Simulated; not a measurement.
# PbVO3, HSE06: a self-consistent calculation at fixed positions

Program: an electronic-structure code (development build), plane waves with its own PAW datasets. The cell matches entry 4004043 of the Crystallography Open Database, at 0.977 times its volume per atom.

## Input

Lengths are in Å, energies in eV and positions fractional. Keys for the starting density, mixing and convergence are left out.

```yaml
crystal:
  lattice:
    - [3.778283, 0.0, 0.0]
    - [0.0, 3.778283, 0.0]
    - [0.0, 0.0, 4.662493]
  atoms:
    - { symbol: Pb, position: [0.0, 0.0, 0.0] }
    - { symbol: V, position: [0.5, 0.5, 0.5674] }
    - { symbol: O, position: [0.5, 0.5, 0.2102] }
    - { symbol: O, position: [0.5, 0.0, 0.6915] }
    - { symbol: O, position: [0.0, 0.5, 0.6915] }
kpoints:
  mp_grid: { grid: [3, 3, 2], shift: [0, 0, 0] }
magnetization:
  spin_polarized: false
scf:
  occupations: { method: fermi_dirac }
hamiltonian:
  pseudopotentials: { kind: paw }
  xc: hse06
basis:
  ecutwfc: 420
```

## Result

The hybrid ran on the mesh above. Its free energy and density were then corrected to a 5×5×4 mesh, by adding the change that a PBE run showed between the two meshes.

- Free energy: -16524.1677 eV per cell, -3304.8335 eV per atom (its zero depends on the PAW datasets)
- Valence electrons: 45
- k-points at the start of the run: 6
- Spin: not polarised

Electrons near each atom are the smooth valence density's integral over a sphere (radii in Å: Pb 1.40, V 1.40, O 0.95). The spheres may overlap, only waves up to 11 Å⁻¹ are summed, and the values aren't ionic charges.

| Atom | Electrons |
|---|---|
| Pb 1 | 11.91 |
| V 2 | 13.45 |
| O 3 | 5.73 |
| O 4 | 5.75 |
| O 5 | 5.75 |

Long-wave Fourier components of the smooth valence density, as its integral over the cell times exp(-iG·r), in electrons:

| h k l | d, Å | Re | Im |
|---|---|---|---|
| 0 0 1 | 4.662 | -1.70 | 9.05 |
| 0 1 0 | 3.778 | -5.26 | 0.00 |
| 1 0 0 | 3.778 | -5.26 | 0.00 |
| 0 1 1 | 2.936 | 13.6 | 0.97 |
| 0 1 -1 | 2.936 | 13.6 | -0.97 |
| 1 0 1 | 2.936 | 13.6 | 0.97 |
| 1 0 -1 | 2.936 | 13.6 | -0.97 |
| 1 1 0 | 2.672 | 9.82 | 0.00 |
| 1 -1 0 | 2.672 | 9.82 | 0.00 |
| 0 0 2 | 2.331 | 1.31 | -11.8 |
| 1 1 1 | 2.318 | 2.94 | -7.71 |
| 1 1 -1 | 2.318 | 2.94 | 7.71 |
| 1 -1 1 | 2.318 | 2.94 | -7.71 |
| 1 -1 -1 | 2.318 | 2.94 | 7.71 |

This state isn't known to be the ground state.
